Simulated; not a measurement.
# BeBr, PBE0: a self-consistent calculation at fixed positions

Program: an electronic-structure code (development build), plane waves with its own PAW datasets. The cell is a known structure type with other elements put in, at an estimated volume. It was generated, and needn't be a real material.

## Input

Lengths are in Å, energies in eV and positions fractional. Keys for the starting density, mixing and convergence are left out.

```yaml
crystal:
  lattice:
    - [0.0, 2.883057, 2.883057]
    - [2.883057, 0.0, 2.883057]
    - [2.883057, 2.883057, 0.0]
  atoms:
    - { symbol: Be, position: [0.0, 0.0, 0.0] }
    - { symbol: Br, position: [0.5, 0.5, 0.5] }
kpoints:
  mp_grid: { grid: [3, 3, 3], shift: [0, 0, 0] }
magnetization:
  spin_polarized: false
scf:
  occupations: { method: gaussian, width: 0.0542 }
hamiltonian:
  pseudopotentials: { kind: paw }
  xc: pbe0
basis:
  ecutwfc: 420
```

## Result

The hybrid ran on the mesh above. Its free energy and density were then corrected to a 5×5×5 mesh, by adding the change that a PBE run showed between the two meshes.

- Free energy: -2876.2338 eV per cell, -1438.1169 eV per atom (its zero depends on the PAW datasets)
- Valence electrons: 9
- k-points at the start of the run: 4
- Spin: not polarised

Electrons near each atom are the smooth valence density's integral over a sphere (radii in Å: Be 1.31, Br 1.40). The spheres may overlap, only waves up to 11 Å⁻¹ are summed, and the values aren't ionic charges.

| Atom | Electrons |
|---|---|
| Be 1 | 1.06 |
| Br 2 | 5.99 |

Long-wave Fourier components of the smooth valence density, as its integral over the cell times exp(-iG·r), in electrons:

| h k l | d, Å | Re | Im |
|---|---|---|---|
| 0 0 1 | 3.329 | -2.85 | 0.00 |
| 0 1 0 | 3.329 | -2.85 | 0.00 |
| 1 0 0 | 3.329 | -2.85 | 0.00 |
| 1 1 1 | 3.329 | -2.85 | 0.00 |
| 0 1 1 | 2.883 | 2.91 | 0.00 |
| 1 0 1 | 2.883 | 2.91 | 0.00 |
| 1 1 0 | 2.883 | 2.91 | 0.00 |
| 0 1 -1 | 2.039 | 0.81 | 0.00 |
| 1 0 -1 | 2.039 | 0.81 | 0.00 |
| 1 1 2 | 2.039 | 0.81 | 0.00 |
| 1 2 1 | 2.039 | 0.81 | 0.00 |
| 1 -1 0 | 2.039 | 0.81 | 0.00 |
| 2 1 1 | 2.039 | 0.81 | 0.00 |
| 0 1 2 | 1.738 | -0.26 | 0.00 |

A later search on this cell and these settings reached a state 34 meV per atom lower, so the state above isn't the ground state.
